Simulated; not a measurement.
# Pb2Au4Zr2S8, a composed functional: a self-consistent calculation at fixed positions

Program: an electronic-structure code (development build), plane waves with its own PAW datasets. The cell is a known structure type with other elements put in, then strained and with its atoms displaced. It was generated, and needn't be a real material.

## Input

Lengths are in Å, energies in eV and positions fractional. Keys for the starting density, mixing and convergence are left out.

```yaml
crystal:
  lattice:
    - [0.02391, 7.898388, -0.235939]
    - [7.709037, -3.9267, 0.219166]
    - [2.122961, 0.189684, -5.813574]
  atoms:
    - { symbol: Pb, position: [0.615243, 0.00095, 0.747898] }
    - { symbol: Pb, position: [0.377334, 0.992952, 0.258007] }
    - { symbol: Au, position: [0.627806, 0.502073, 0.759491] }
    - { symbol: Au, position: [0.122011, 0.496412, 0.735883] }
    - { symbol: Au, position: [0.376837, 0.508689, 0.227011] }
    - { symbol: Au, position: [0.869181, 0.494999, 0.274957] }
    - { symbol: Zr, position: [0.124805, 0.998919, 0.744447] }
    - { symbol: Zr, position: [0.883544, 0.997837, 0.243243] }
    - { symbol: S, position: [0.213819, 0.195893, 0.00274] }
    - { symbol: S, position: [0.996799, 0.811937, 0.496325] }
    - { symbol: S, position: [0.803573, 0.802935, 0.014733] }
    - { symbol: S, position: [0.990515, 0.200021, 0.505026] }
    - { symbol: S, position: [0.449208, 0.217147, 0.531037] }
    - { symbol: S, position: [0.230243, 0.788838, 0.975676] }
    - { symbol: S, position: [0.5633, 0.787588, 0.465183] }
    - { symbol: S, position: [0.757839, 0.213113, 0.042371] }
kpoints:
  mp_grid: { grid: [3, 3, 3], shift: [0.5, 0.0, 0.5] }
magnetization:
  spin_polarized: false
scf:
  occupations: { method: fermi_dirac, width: 0.0542 }
  lower_state_search: "off"
hamiltonian:
  pseudopotentials: { kind: paw }
  xc: { exchange: { b88: 0.62, slater: 0.38 }, correlation: vwn5 }
basis:
  ecutwfc: 420
```

## Result

- Free energy: -91842.7830 eV per cell, -5740.1739 eV per atom (its zero depends on the PAW datasets)
- Energy extrapolated to zero smearing: -91842.7558 eV per cell
- Valence electrons: 176
- k-points at the start of the run: 14
- Spin: not polarised

Electrons near each atom are the smooth valence density's integral over a sphere (radii in Å: Pb 1.40, Au 1.40, Zr 1.40, S 1.32). The spheres may overlap, only waves up to 11 Å⁻¹ are summed, and the values aren't ionic charges.

| Atom | Electrons |
|---|---|
| Pb 1 | 11.99 |
| Pb 2 | 12.02 |
| Au 3 | 17.54 |
| Au 4 | 17.53 |
| Au 5 | 17.54 |
| Au 6 | 17.54 |
| Zr 7 | 10.24 |
| Zr 8 | 10.32 |
| S 9 | 5.41 |
| S 10 | 5.48 |
| S 11 | 5.46 |
| S 12 | 5.36 |
| S 13 | 5.36 |
| S 14 | 5.33 |
| S 15 | 5.36 |
| S 16 | 5.29 |

Long-wave Fourier components of the smooth valence density, as its integral over the cell times exp(-iG·r), in electrons:

| h k l | d, Å | Re | Im |
|---|---|---|---|
| 0 1 0 | 7.287 | -12.4 | 0.72 |
| 1 -1 0 | 6.981 | 1.53 | -0.96 |
| 1 0 0 | 6.893 | 1.35 | 0.89 |
| 0 0 1 | 5.833 | -1.35 | -0.86 |
| 0 1 1 | 5.534 | 1.78 | -0.12 |
| 1 0 1 | 5.001 | -1.34 | -1.66 |
| 1 -1 -1 | 4.725 | 1.46 | 1.52 |
| 1 -1 1 | 4.263 | 2.41 | 1.18 |
| 1 -2 0 | 4.164 | -1.69 | -3.11 |
| 1 1 0 | 4.109 | -1.83 | -2.07 |
| 1 0 -1 | 4.053 | -2.12 | -1.95 |
| 1 1 1 | 3.996 | 3.71 | -0.23 |
| 0 1 -1 | 3.959 | -1.38 | 0.94 |
| 2 -1 0 | 3.943 | 1.33 | 0.07 |

This state isn't known to be the ground state.
